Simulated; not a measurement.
# Cu4SbYb, r2SCAN: a self-consistent calculation at fixed positions

Program: an electronic-structure code (development build), plane waves with its own PAW datasets. The cell is a known structure type with other elements put in, then strained and with its atoms displaced. It was generated, and needn't be a real material.

## Input

Lengths are in Å, energies in eV and positions fractional. Keys for the starting density, mixing and convergence are left out.

```yaml
crystal:
  lattice:
    - [-0.107401, 3.462819, 3.393776]
    - [3.519578, -0.089433, 3.375808]
    - [3.491402, 3.416675, -0.061257]
  atoms:
    - { symbol: Cu, position: [0.620946, 0.610556, 0.627423] }
    - { symbol: Cu, position: [0.125436, 0.622471, 0.604764] }
    - { symbol: Cu, position: [0.620181, 0.624699, 0.132103] }
    - { symbol: Cu, position: [0.628934, 0.123688, 0.61675] }
    - { symbol: Sb, position: [0.992089, 0.00535, 0.002444] }
    - { symbol: Yb, position: [0.257636, 0.240022, 0.258507] }
kpoints:
  mp_grid: { grid: [5, 5, 5], shift: [0.5, 0.5, 0.5] }
magnetization:
  spin_polarized: false
scf:
  occupations: { method: fermi_dirac, width: 0.0635 }
  lower_state_search: standard
hamiltonian:
  pseudopotentials: { kind: paw }
  xc: r2scan
basis:
  ecutwfc: 500
```

## Result

- Free energy: -46830.4974 eV per cell, -7805.0829 eV per atom (its zero depends on the PAW datasets)
- Energy extrapolated to zero smearing: -46830.4757 eV per cell
- Valence electrons: 115
- k-points at the start of the run: 63
- Spin: not polarised

Electrons near each atom are the smooth valence density's integral over a sphere (radii in Å: Cu 1.40, Sb 1.40, Yb 1.40). The spheres may overlap, only waves up to 11 Å⁻¹ are summed, and the values aren't ionic charges.

| Atom | Electrons |
|---|---|
| Cu 1 | 18.99 |
| Cu 2 | 18.97 |
| Cu 3 | 18.97 |
| Cu 4 | 18.97 |
| Sb 5 | 13.23 |
| Yb 6 | 22.27 |

Long-wave Fourier components of the smooth valence density, as its integral over the cell times exp(-iG·r), in electrons:

| h k l | d, Å | Re | Im |
|---|---|---|---|
| 1 0 0 | 4.087 | -13.4 | 4.09 |
| 0 1 0 | 4.060 | -12.0 | 2.40 |
| 0 0 1 | 4.020 | -15.4 | 1.31 |
| 1 1 1 | 3.926 | -10.6 | -4.62 |
| 0 1 1 | 3.557 | -4.81 | -0.50 |
| 1 0 1 | 3.482 | -8.92 | 2.04 |
| 1 1 0 | 3.414 | -5.48 | -0.01 |
| 1 -1 0 | 2.538 | 22.2 | -0.80 |
| 1 0 -1 | 2.492 | 22.1 | 0.81 |
| 0 1 -1 | 2.454 | 21.5 | 1.42 |
| 1 1 2 | 2.441 | 21.1 | 2.82 |
| 1 2 1 | 2.435 | 21.7 | -1.06 |
| 2 1 1 | 2.422 | 21.6 | -3.92 |
| 1 -1 -1 | 2.167 | 25.0 | 29.5 |

This state isn't known to be the ground state.
